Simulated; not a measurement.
# Ta2O6Ag2, PBE with spin-orbit coupling: a self-consistent calculation at fixed positions

Program: an electronic-structure code (development build), plane waves with its own PAW datasets. The cell matches entry 8103400 of the Crystallography Open Database, at 1.044 times its volume per atom.

## Input

Lengths are in Å, energies in eV and positions fractional. Keys for the starting density, mixing and convergence are left out.

```yaml
crystal:
  lattice:
    - [5.608106, 0.0, 0.0]
    - [-2.804053, 4.856767, 0.0]
    - [0.0, -3.237841, 4.638138]
  atoms:
    - { symbol: Ta, position: [0.0, 0.0, 0.0] }
    - { symbol: Ta, position: [0.5, 0.0, 0.5] }
    - { symbol: O, position: [0.8108, 0.5117, 0.753] }
    - { symbol: O, position: [0.2413, 0.0521, 0.753] }
    - { symbol: O, position: [0.7009, 0.9422, 0.753] }
    - { symbol: O, position: [0.7413, 0.9422, 0.253] }
    - { symbol: O, position: [0.2009, 0.5117, 0.253] }
    - { symbol: O, position: [0.3108, 0.0521, 0.253] }
    - { symbol: Ag, position: [0.2492, 0.4984, 0.7476] }
    - { symbol: Ag, position: [0.7492, 0.4984, 0.2476] }
kpoints:
  mp_grid: { grid: [4, 5, 4], shift: [0.0, 0.5, 0.5] }
magnetization:
  noncollinear: true
  spin_orbit: true
scf:
  occupations: { method: cold, width: 0.1597 }
hamiltonian:
  pseudopotentials: { kind: paw_fr }
  xc: pbe
basis:
  ecutwfc: 420
```

## Result

- Free energy: -38504.8781 eV per cell, -3850.4878 eV per atom (its zero depends on the PAW datasets)
- Energy extrapolated to zero smearing: -38504.8781 eV per cell
- Valence electrons: 100
- k-points at the start of the run: 40
- Spin: spinor wavefunctions, with every site's spin moment under 0.01 μB

Electrons near each atom are the smooth valence density's integral over a sphere (radii in Å: Ta 1.40, O 0.95, Ag 1.40). The spheres may overlap, only waves up to 11 Å⁻¹ are summed, and the values aren't ionic charges.

| Atom | Electrons |
|---|---|
| Ta 1 | 11.66 |
| Ta 2 | 11.66 |
| O 3 | 5.74 |
| O 4 | 5.74 |
| O 5 | 5.74 |
| O 6 | 5.74 |
| O 7 | 5.74 |
| O 8 | 5.74 |
| Ag 9 | 17.83 |
| Ag 10 | 17.83 |

Long-wave Fourier components of the smooth valence density, as its integral over the cell times exp(-iG·r), in electrons:

| h k l | d, Å | Re | Im |
|---|---|---|---|
| 0 1 0 | 3.982 | -4.10 | 0.83 |
| 1 0 -1 | 3.982 | -4.10 | -0.83 |
| 1 -1 1 | 3.982 | -4.10 | 0.83 |
| 0 1 -2 | 2.828 | 28.5 | -1.76 |
| 1 0 1 | 2.828 | 28.5 | 1.76 |
| 1 -1 -1 | 2.828 | 28.5 | -1.76 |
| 1 1 -1 | 2.804 | 26.5 | 0.00 |
| 1 -2 1 | 2.804 | 26.5 | 0.00 |
| 2 -1 0 | 2.804 | 26.5 | 0.00 |
| 1 1 0 | 2.400 | -9.82 | 0.20 |
| 1 -2 0 | 2.400 | 9.82 | 0.20 |
| 1 1 -2 | 2.400 | 9.82 | 0.20 |
| 1 -2 2 | 2.400 | -9.82 | 0.20 |
| 2 -1 1 | 2.400 | 9.82 | -0.20 |

This state isn't known to be the ground state.
